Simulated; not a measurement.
# Ta4Se10Re2, r2SCAN: a self-consistent calculation at fixed positions

Program: an electronic-structure code (development build), plane waves with its own PAW datasets. The cell is a known structure type with other elements put in, at an estimated volume. It was generated, and needn't be a real material.

## Input

Lengths are in Å, energies in eV and positions fractional. Keys for the starting density, mixing and convergence are left out.

```yaml
crystal:
  lattice:
    - [3.439343, 0.0, 0.0]
    - [1.719672, -6.190818, 0.0]
    - [0.0, 0.0, -15.451981]
  atoms:
    - { symbol: Ta, position: [0.7219, 0.5562, 0.89012] }
    - { symbol: Ta, position: [0.2781, 0.4438, 0.39012] }
    - { symbol: Ta, position: [0.2781, 0.4438, 0.10988] }
    - { symbol: Ta, position: [0.7219, 0.5562, 0.60988] }
    - { symbol: Se, position: [0.8311, 0.3378, 0.75] }
    - { symbol: Se, position: [0.1689, 0.6622, 0.25] }
    - { symbol: Se, position: [0.3587, 0.2826, 0.95125] }
    - { symbol: Se, position: [0.6413, 0.7174, 0.45125] }
    - { symbol: Se, position: [0.6413, 0.7174, 0.04875] }
    - { symbol: Se, position: [0.3587, 0.2826, 0.54875] }
    - { symbol: Se, position: [0.0763, 0.8474, 0.86168] }
    - { symbol: Se, position: [0.9237, 0.1526, 0.36168] }
    - { symbol: Se, position: [0.9237, 0.1526, 0.13832] }
    - { symbol: Se, position: [0.0763, 0.8474, 0.63832] }
    - { symbol: Re, position: [0.2011, 0.5978, 0.75] }
    - { symbol: Re, position: [0.7989, 0.4022, 0.25] }
kpoints:
  mp_grid: { grid: [5, 3, 2], shift: [0.5, 0.5, 0.5] }
magnetization:
  spin_polarized: false
scf:
  occupations: { method: gaussian, width: 0.1955 }
  lower_state_search: "off"
hamiltonian:
  pseudopotentials: { kind: paw }
  xc: r2scan
basis:
  ecutwfc: 500
```

## Result

- Free energy: -116329.9721 eV per cell, -7270.6233 eV per atom (its zero depends on the PAW datasets)
- Energy extrapolated to zero smearing: -116329.9267 eV per cell
- Valence electrons: 242
- k-points at the start of the run: 8
- Spin: not polarised

Electrons near each atom are the smooth valence density's integral over a sphere (radii in Å: Ta 1.40, Se 1.40, Re 1.40). The spheres may overlap, only waves up to 11 Å⁻¹ are summed, and the values aren't ionic charges.

| Atom | Electrons |
|---|---|
| Ta 1 | 11.43 |
| Ta 2 | 11.43 |
| Ta 3 | 11.43 |
| Ta 4 | 11.43 |
| Se 5 | 15.59 |
| Se 6 | 15.59 |
| Se 7 | 15.22 |
| Se 8 | 15.22 |
| Se 9 | 15.22 |
| Se 10 | 15.22 |
| Se 11 | 15.40 |
| Se 12 | 15.40 |
| Se 13 | 15.40 |
| Se 14 | 15.40 |
| Re 15 | 14.32 |
| Re 16 | 14.32 |

Long-wave Fourier components of the smooth valence density, as its integral over the cell times exp(-iG·r), in electrons:

| h k l | d, Å | Re | Im |
|---|---|---|---|
| 0 0 2 | 7.726 | -9.19 | 0.00 |
| 0 1 0 | 6.191 | -55.2 | 0.00 |
| 0 1 1 | 5.747 | -18.3 | 0.00 |
| 0 1 -1 | 5.747 | 18.3 | 0.00 |
| 0 1 2 | 4.831 | 12.3 | 0.00 |
| 0 1 -2 | 4.831 | 12.3 | 0.00 |
| 0 1 3 | 3.959 | -1.36 | 0.00 |
| 0 1 -3 | 3.959 | 1.36 | 0.00 |
| 0 0 4 | 3.863 | -15.9 | 0.00 |
| 1 0 0 | 3.314 | 23.4 | 0.00 |
| 1 1 0 | 3.314 | 23.4 | 0.00 |
| 0 1 4 | 3.277 | -29.7 | 0.00 |
| 0 1 -4 | 3.277 | -29.7 | 0.00 |
| 1 1 1 | 3.240 | -6.10 | 0.00 |

This state isn't known to be the ground state.
